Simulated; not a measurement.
# CaMg2As2, PBE: a self-consistent calculation at fixed positions

Program: an electronic-structure code (development build), plane waves with its own PAW datasets. The cell is disordered. It was generated, and needn't be a real material.

## Input

Lengths are in Å, energies in eV and positions fractional. Keys for the starting density, mixing and convergence are left out.

```yaml
crystal:
  lattice:
    - [5.134646, 0.067895, 1.049548]
    - [0.33151, 5.272753, -0.057745]
    - [0.38267, -0.051527, 4.934107]
  atoms:
    - { symbol: Ca, position: [0.813228, 0.395672, 0.714228] }
    - { symbol: Mg, position: [0.024788, 0.04607, 0.157633] }
    - { symbol: Mg, position: [0.303805, 0.753382, 0.629793] }
    - { symbol: As, position: [0.26984, 0.504476, 0.143034] }
    - { symbol: As, position: [0.575768, 0.90893, 0.014941] }
kpoints:
  mp_grid: { grid: [4, 4, 4], shift: [0.5, 0.0, 0.5] }
magnetization:
  spin_polarized: false
scf:
  occupations: { method: fermi_dirac }
  lower_state_search: "off"
hamiltonian:
  pseudopotentials: { kind: paw }
  xc: pbe
basis:
  ecutwfc: 420
```

## Result

- Free energy: -15377.8033 eV per cell, -3075.5607 eV per atom (its zero depends on the PAW datasets)
- Energy extrapolated to zero smearing: -15377.7554 eV per cell
- Valence electrons: 60
- k-points at the start of the run: 32
- Spin: not polarised

Electrons near each atom are the smooth valence density's integral over a sphere (radii in Å: Ca 1.40, Mg 1.40, As 1.40). The spheres may overlap, only waves up to 11 Å⁻¹ are summed, and the values aren't ionic charges.

| Atom | Electrons |
|---|---|
| Ca 1 | 8.42 |
| Mg 2 | 8.90 |
| Mg 3 | 8.84 |
| As 4 | 13.95 |
| As 5 | 13.96 |

Long-wave Fourier components of the smooth valence density, as the integral over the cell of the density times exp(-iG·r), in electrons:

| h k l | d, Å | Re | Im |
|---|---|---|---|
| 0 1 0 | 5.266 | 0.17 | 8.76 |
| 1 0 0 | 5.023 | -4.42 | -9.08 |
| 0 0 1 | 4.755 | 17.7 | -4.67 |
| 1 0 1 | 4.060 | -16.4 | -2.58 |
| 1 1 0 | 3.789 | 6.12 | -2.08 |
| 0 1 -1 | 3.597 | 10.2 | 3.66 |
| 1 -1 0 | 3.498 | -9.54 | 20.8 |
| 0 1 1 | 3.464 | 4.46 | -2.26 |
| 1 1 1 | 3.267 | 2.10 | 7.49 |
| 1 -1 1 | 3.167 | 16.1 | -1.17 |
| 1 0 -1 | 3.056 | 3.77 | 4.93 |
| 1 1 -1 | 2.731 | -20.9 | 5.42 |
| 0 2 0 | 2.633 | 13.1 | 9.24 |
| 1 -1 -1 | 2.563 | -4.28 | 27.1 |

This state isn't known to be the ground state.
